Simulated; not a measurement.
# B6Pr, r2SCAN: a self-consistent calculation at fixed positions

Program: an electronic-structure code (development build), plane waves with its own PAW datasets. The cell is a known structure type with other elements put in, at an estimated volume. It was generated, and needn't be a real material.

## Input

Lengths are in Å, energies in eV and positions fractional. Keys for the starting density, mixing and convergence are left out.

```yaml
crystal:
  lattice:
    - [4.146425, 0.0, 0.0]
    - [0.0, 4.146425, 0.0]
    - [0.0, 0.0, 4.146425]
  atoms:
    - { symbol: B, position: [0.197, 0.5, 0.5] }
    - { symbol: B, position: [0.5, 0.197, 0.5] }
    - { symbol: B, position: [0.803, 0.5, 0.5] }
    - { symbol: B, position: [0.5, 0.803, 0.5] }
    - { symbol: B, position: [0.5, 0.5, 0.197] }
    - { symbol: B, position: [0.5, 0.5, 0.803] }
    - { symbol: Pr, position: [0.0, 0.0, 0.0] }
kpoints:
  mp_grid: { grid: [4, 4, 4], shift: [0.5, 0.5, 0.5] }
magnetization:
  spin_polarized: false
scf:
  occupations: { method: fermi_dirac }
  lower_state_search: standard
hamiltonian:
  pseudopotentials: { kind: paw }
  xc: r2scan
basis:
  ecutwfc: 500
```

## Result

- Free energy: -7890.8444 eV per cell, -1127.2635 eV per atom (its zero depends on the PAW datasets)
- Energy extrapolated to zero smearing: -7890.6859 eV per cell
- Valence electrons: 31
- k-points at the start of the run: 32 (the crystal's symmetry wasn't imposed)
- Spin: not polarised

Electrons near each atom are the smooth valence density's integral over a sphere (radii in Å: B 1.15, Pr 1.40). The spheres may overlap, only waves up to 11 Å⁻¹ are summed, and the values aren't ionic charges.

| Atom | Electrons |
|---|---|
| B 1 | 3.57 |
| B 2 | 3.57 |
| B 3 | 3.57 |
| B 4 | 3.57 |
| B 5 | 3.57 |
| B 6 | 3.57 |
| Pr 7 | 10.35 |

Long-wave Fourier components of the smooth valence density, as its integral over the cell times exp(-iG·r), in electrons:

| h k l | d, Å | Re | Im |
|---|---|---|---|
| 0 0 1 | 4.146 | 1.18 | 0.00 |
| 0 1 0 | 4.146 | 1.18 | 0.00 |
| 1 0 0 | 4.146 | 1.18 | 0.00 |
| 0 1 1 | 2.932 | 6.30 | 0.00 |
| 0 1 -1 | 2.932 | 6.30 | 0.00 |
| 1 0 1 | 2.932 | 6.30 | 0.00 |
| 1 0 -1 | 2.932 | 6.30 | 0.00 |
| 1 1 0 | 2.932 | 6.30 | 0.00 |
| 1 -1 0 | 2.932 | 6.30 | 0.00 |
| 1 1 1 | 2.394 | 5.76 | 0.00 |
| 1 1 -1 | 2.394 | 5.76 | 0.00 |
| 1 -1 1 | 2.394 | 5.76 | 0.00 |
| 1 -1 -1 | 2.394 | 5.76 | 0.00 |
| 0 0 2 | 2.073 | 4.22 | 0.00 |

This state isn't known to be the ground state.
